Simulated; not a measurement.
# VF3K, PBE +U with spin-orbit coupling: a self-consistent calculation at fixed positions

Program: an electronic-structure code (development build), plane waves with its own PAW datasets. The cell is a known structure type with other elements put in, at an estimated volume, with no exact symmetry. It was generated, and needn't be a real material.

## Input

Lengths are in Å, energies in eV and positions fractional. Keys for the starting density, mixing and convergence are left out.

```yaml
crystal:
  lattice:
    - [4.22139052, 0.0, 0.0]
    - [0.0, 4.22139052, 0.0]
    - [0.0, 0.0, 4.22139052]
  atoms:
    - { symbol: V, position: [0.004185627, 0.99038771, 0.981617535] }
    - { symbol: F, position: [0.506846433, 0.003790883, 0.015552904] }
    - { symbol: F, position: [0.002186973, 0.467111036, 0.999200833] }
    - { symbol: F, position: [0.993020245, 0.989898741, 0.468489004] }
    - { symbol: K, position: [0.511603993, 0.5137975, 0.526418914] }
kpoints:
  mp_grid: { grid: [4, 4, 4], shift: [0.5, 0.5, 0.5] }
magnetization:
  noncollinear: true
  spin_orbit: true
scf:
  occupations: { method: fermi_dirac }
hamiltonian:
  pseudopotentials: { kind: paw_fr }
  xc: pbe
  hubbard:
    projectors: all-electron-ortho-atomic
    sites: [{ species: V, l: d, u_eff: 6.04 }]
basis:
  ecutwfc: 420
```

## Result

- Free energy: -6875.3049 eV per cell, -1375.0610 eV per atom (its zero depends on the PAW datasets)
- Energy extrapolated to zero smearing: -6875.2629 eV per cell
- Valence electrons: 43
- k-points at the start of the run: 32
- Spin: spinor wavefunctions, with every site's spin moment under 0.01 μB

Electrons near each atom are the smooth valence density's integral over a sphere (radii in Å: V 1.40, F 0.96, K 1.40). The spheres may overlap, only waves up to 11 Å⁻¹ are summed, and the values aren't ionic charges.

| Atom | Electrons |
|---|---|
| V 1 | 12.11 |
| F 2 | 6.73 |
| F 3 | 6.73 |
| F 4 | 6.73 |
| K 5 | 7.81 |

Eigenvalues of the Hubbard occupation matrices (spin and orbital together):

- V 1 3d: 0.03 0.03 0.09 0.09 0.09 0.09 0.54 0.54 1.00 1.00

Long-wave Fourier components of the smooth valence density, as its integral over the cell times exp(-iG·r), in electrons:

| h k l | d, Å | Re | Im |
|---|---|---|---|
| 0 0 1 | 4.221 | 9.98 | 0.39 |
| 0 1 0 | 4.221 | 9.99 | 0.11 |
| 1 0 0 | 4.221 | 9.86 | 0.67 |
| 0 1 1 | 2.985 | 7.80 | -3.07 |
| 0 1 -1 | 2.985 | 7.94 | -0.02 |
| 1 0 1 | 2.985 | 7.84 | -1.04 |
| 1 0 -1 | 2.985 | 7.78 | -0.27 |
| 1 1 0 | 2.985 | 7.82 | -0.62 |
| 1 -1 0 | 2.985 | 7.91 | 0.56 |
| 1 1 1 | 2.437 | -10.8 | 0.74 |
| 1 1 -1 | 2.437 | -11.3 | -1.23 |
| 1 -1 1 | 2.437 | -11.1 | 1.56 |
| 1 -1 -1 | 2.437 | -11.2 | -0.41 |
| 0 0 2 | 2.111 | 21.3 | 1.24 |

A later search on this cell and these settings reached a lower state, so the state above isn't the ground state.
